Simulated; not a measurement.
# Bi2Se2TeAg4Cd2Mg2, a composed functional: a self-consistent calculation at fixed positions

Program: an electronic-structure code (development build), plane waves with its own PAW datasets. The cell is a stack of two films. It was generated, and needn't be a real material.

## Input

Lengths are in Å, energies in eV and positions fractional. Keys for the starting density, mixing and convergence are left out.

```yaml
crystal:
  lattice:
    - [4.310318, -0.014431, 0.016697]
    - [-2.167657, 3.747938, -0.010738]
    - [0.065911, -0.010893, 16.945379]
  atoms:
    - { symbol: Bi, position: [0.610284, 0.956024, 0.336213] }
    - { symbol: Bi, position: [0.964214, 0.672753, 0.152565] }
    - { symbol: Se, position: [0.641524, 0.014743, 0.071878] }
    - { symbol: Se, position: [0.98165, 0.672533, 0.430256] }
    - { symbol: Te, position: [0.281223, 0.308742, 0.251829] }
    - { symbol: Ag, position: [0.897956, 0.948636, 0.600204] }
    - { symbol: Ag, position: [0.554324, 0.24949, 0.825915] }
    - { symbol: Ag, position: [0.198618, 0.604736, 0.715198] }
    - { symbol: Ag, position: [0.936459, 0.991913, 0.962715] }
    - { symbol: Cd, position: [0.187671, 0.591428, 0.52699] }
    - { symbol: Cd, position: [0.892379, 0.942542, 0.782473] }
    - { symbol: Mg, position: [0.568616, 0.270447, 0.658288] }
    - { symbol: Mg, position: [0.232628, 0.622974, 0.905472] }
kpoints:
  mp_grid: { grid: [5, 5, 1], shift: [0.5, 0.5, 0.5] }
magnetization:
  spin_polarized: false
scf:
  occupations: { method: fermi_dirac, width: 0.0175 }
  lower_state_search: "off"
hamiltonian:
  pseudopotentials: { kind: paw }
  xc: { exchange: { b88: 0.27, pbe: 0.73 }, correlation: pbe }
basis:
  ecutwfc: 420
```

## Result

- Free energy: -93491.9138 eV per cell, -7191.6857 eV per atom (its zero depends on the PAW datasets)
- Energy extrapolated to zero smearing: -93491.9104 eV per cell
- Valence electrons: 214
- k-points at the start of the run: 13
- Spin: not polarised

Electrons near each atom are the smooth valence density's integral over a sphere (radii in Å: Bi 1.40, Se 1.40, Te 1.40, Ag 1.40, Cd 1.40, Mg 1.40). The spheres may overlap, only waves up to 11 Å⁻¹ are summed, and the values aren't ionic charges.

| Atom | Electrons |
|---|---|
| Bi 1 | 12.88 |
| Bi 2 | 12.84 |
| Se 3 | 15.21 |
| Se 4 | 15.76 |
| Te 5 | 14.31 |
| Ag 6 | 18.21 |
| Ag 7 | 18.29 |
| Ag 8 | 18.25 |
| Ag 9 | 18.27 |
| Cd 10 | 19.37 |
| Cd 11 | 19.07 |
| Mg 12 | 9.22 |
| Mg 13 | 9.05 |

Long-wave Fourier components of the smooth valence density, as its integral over the cell times exp(-iG·r), in electrons:

| h k l | d, Å | Re | Im |
|---|---|---|---|
| 0 0 1 | 16.945 | -4.43 | 32.9 |
| 0 0 2 | 8.473 | -11.7 | -1.28 |
| 0 0 3 | 5.648 | -6.71 | -2.69 |
| 0 0 4 | 4.236 | 6.14 | -11.8 |
| 1 -1 0 | 3.745 | -5.99 | 12.6 |
| 0 1 0 | 3.741 | 19.0 | 21.5 |
| 1 0 0 | 3.724 | 31.6 | 4.79 |
| 1 -1 1 | 3.663 | 9.41 | 5.96 |
| 0 1 -1 | 3.654 | 24.5 | -22.0 |
| 0 1 1 | 3.652 | 26.6 | -12.0 |
| 1 -1 -1 | 3.652 | 13.6 | -0.72 |
| 1 0 1 | 3.642 | -13.0 | 25.0 |
| 1 0 -1 | 3.632 | -9.45 | 8.20 |
| 1 -1 2 | 3.435 | -5.42 | 12.0 |

This state isn't known to be the ground state.
